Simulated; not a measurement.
# HoRh3B, a composed functional: a self-consistent calculation at fixed positions

Program: an electronic-structure code (development build), plane waves with its own PAW datasets. The cell is strained, with displaced atoms. It was generated, and needn't be a real material.

## Input

Lengths are in Å, energies in eV and positions fractional. Keys for the starting density, mixing and convergence are left out.

```yaml
crystal:
  lattice:
    - [4.278222, 0.091378, 0.022752]
    - [0.091378, 4.005403, 0.047769]
    - [0.022752, 0.047769, 4.114634]
  atoms:
    - { symbol: Ho, position: [0.970458, 0.988307, 0.019981] }
    - { symbol: Rh, position: [0.985025, 0.496247, 0.498059] }
    - { symbol: Rh, position: [0.479322, 0.028977, 0.50949] }
    - { symbol: Rh, position: [0.466853, 0.475211, 0.991324] }
    - { symbol: B, position: [0.540684, 0.466538, 0.478691] }
kpoints:
  mp_grid: { grid: [4, 5, 5], shift: [0.0, 0.0, 0.0] }
magnetization:
  spin_polarized: false
scf:
  occupations: { method: fermi_dirac, width: 0.021 }
  lower_state_search: standard
hamiltonian:
  pseudopotentials: { kind: paw }
  xc: { exchange: r2scan, correlation: pbesol }
basis:
  ecutwfc: 500
```

## Result

- Free energy: -30768.2477 eV per cell, -6153.6495 eV per atom (its zero depends on the PAW datasets)
- Energy extrapolated to zero smearing: -30768.2252 eV per cell
- Valence electrons: 75
- k-points at the start of the run: 51
- Spin: not polarised

Electrons near each atom are the smooth valence density's integral over a sphere (radii in Å: Ho 1.40, Rh 1.40, B 1.15). The spheres may overlap, only waves up to 11 Å⁻¹ are summed, and the values aren't ionic charges.

| Atom | Electrons |
|---|---|
| Ho 1 | 19.05 |
| Rh 2 | 16.61 |
| Rh 3 | 16.78 |
| Rh 4 | 16.60 |
| B 5 | 3.95 |

Long-wave Fourier components of the smooth valence density, as its integral over the cell times exp(-iG·r), in electrons:

| h k l | d, Å | Re | Im |
|---|---|---|---|
| 1 0 0 | 4.275 | 1.10 | 0.32 |
| 0 0 1 | 4.114 | 0.90 | -0.96 |
| 0 1 0 | 4.002 | 0.97 | -3.96 |
| 1 1 0 | 2.988 | 3.05 | 6.52 |
| 1 0 1 | 2.979 | 4.46 | -2.57 |
| 1 0 -1 | 2.949 | 3.28 | 3.02 |
| 0 1 1 | 2.902 | 4.46 | 0.51 |
| 1 -1 0 | 2.859 | 4.27 | -2.58 |
| 0 1 -1 | 2.836 | 3.84 | 3.04 |
| 1 1 1 | 2.446 | 35.8 | 5.13 |
| 1 1 -1 | 2.390 | 34.6 | 7.90 |
| 1 -1 -1 | 2.359 | 34.7 | 6.72 |
| 1 -1 1 | 2.337 | 34.7 | 3.87 |
| 2 0 0 | 2.137 | 31.0 | 9.53 |

This state isn't known to be the ground state.
